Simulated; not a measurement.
# IrBr2, r2SCAN: a self-consistent calculation at fixed positions

Program: an electronic-structure code (development build), plane waves with its own PAW datasets. The system is an isolated atom, molecule or cluster in a periodic box.

## Input

Lengths are in Å, energies in eV and positions fractional. Keys for the starting density, mixing and convergence are left out.

```yaml
crystal:
  lattice:
    - [12.264568, 0.0, 0.0]
    - [0.0, 12.264568, 0.0]
    - [0.0, 0.0, 12.264568]
  atoms:
    - { symbol: Ir, position: [0.5, 0.5, 0.5] }
    - { symbol: Br, position: [0.5, 0.5, 0.693910048] }
    - { symbol: Br, position: [0.5, 0.5, 0.306089952] }
kpoints:
  mp_grid: { grid: [1, 1, 1], shift: [0.0, 0.0, 0.0] }
magnetization:
  spin_polarized: false
scf:
  occupations: { method: gaussian, width: 0.0201 }
  lower_state_search: "off"
hamiltonian:
  pseudopotentials: { kind: paw }
  xc: r2scan
total_charge: 1
basis:
  ecutwfc: 500
```

## Result

- Free energy: -17523.3585 eV per cell, -5841.1195 eV per atom (its zero depends on the PAW datasets)
- Energy extrapolated to zero smearing: -17523.3585 eV per cell
- Valence electrons: 30
- k-points at the start of the run: 1
- Spin: not polarised

Electrons near each atom are the smooth valence density's integral over a sphere (radii in Å: Ir 1.40, Br 1.40). The spheres may overlap, only waves up to 11 Å⁻¹ are summed, and the values aren't ionic charges.

| Atom | Electrons |
|---|---|
| Ir 1 | 15.42 |
| Br 2 | 5.88 |
| Br 3 | 5.88 |

Long-wave Fourier components of the smooth valence density, as its integral over the cell times exp(-iG·r), in electrons:

| h k l | d, Å | Re | Im |
|---|---|---|---|
| 0 0 1 | 12.265 | -20.6 | 0.00 |
| 0 1 0 | 12.265 | -28.7 | 0.00 |
| 1 0 0 | 12.265 | -28.7 | 0.00 |
| 0 1 1 | 8.672 | 19.8 | 0.00 |
| 0 1 -1 | 8.672 | 19.8 | 0.00 |
| 1 0 1 | 8.672 | 19.8 | 0.00 |
| 1 0 -1 | 8.672 | 19.8 | 0.00 |
| 1 1 0 | 8.672 | 27.5 | 0.00 |
| 1 -1 0 | 8.672 | 27.5 | 0.00 |
| 1 1 1 | 7.081 | -19.1 | 0.00 |
| 1 1 -1 | 7.081 | -19.1 | 0.00 |
| 1 -1 1 | 7.081 | -19.1 | 0.00 |
| 1 -1 -1 | 7.081 | -19.1 | 0.00 |
| 0 0 2 | 6.132 | 6.56 | 0.00 |

A later search on this cell and these settings reached a state 5.9 meV per atom lower, so the state above isn't the ground state.
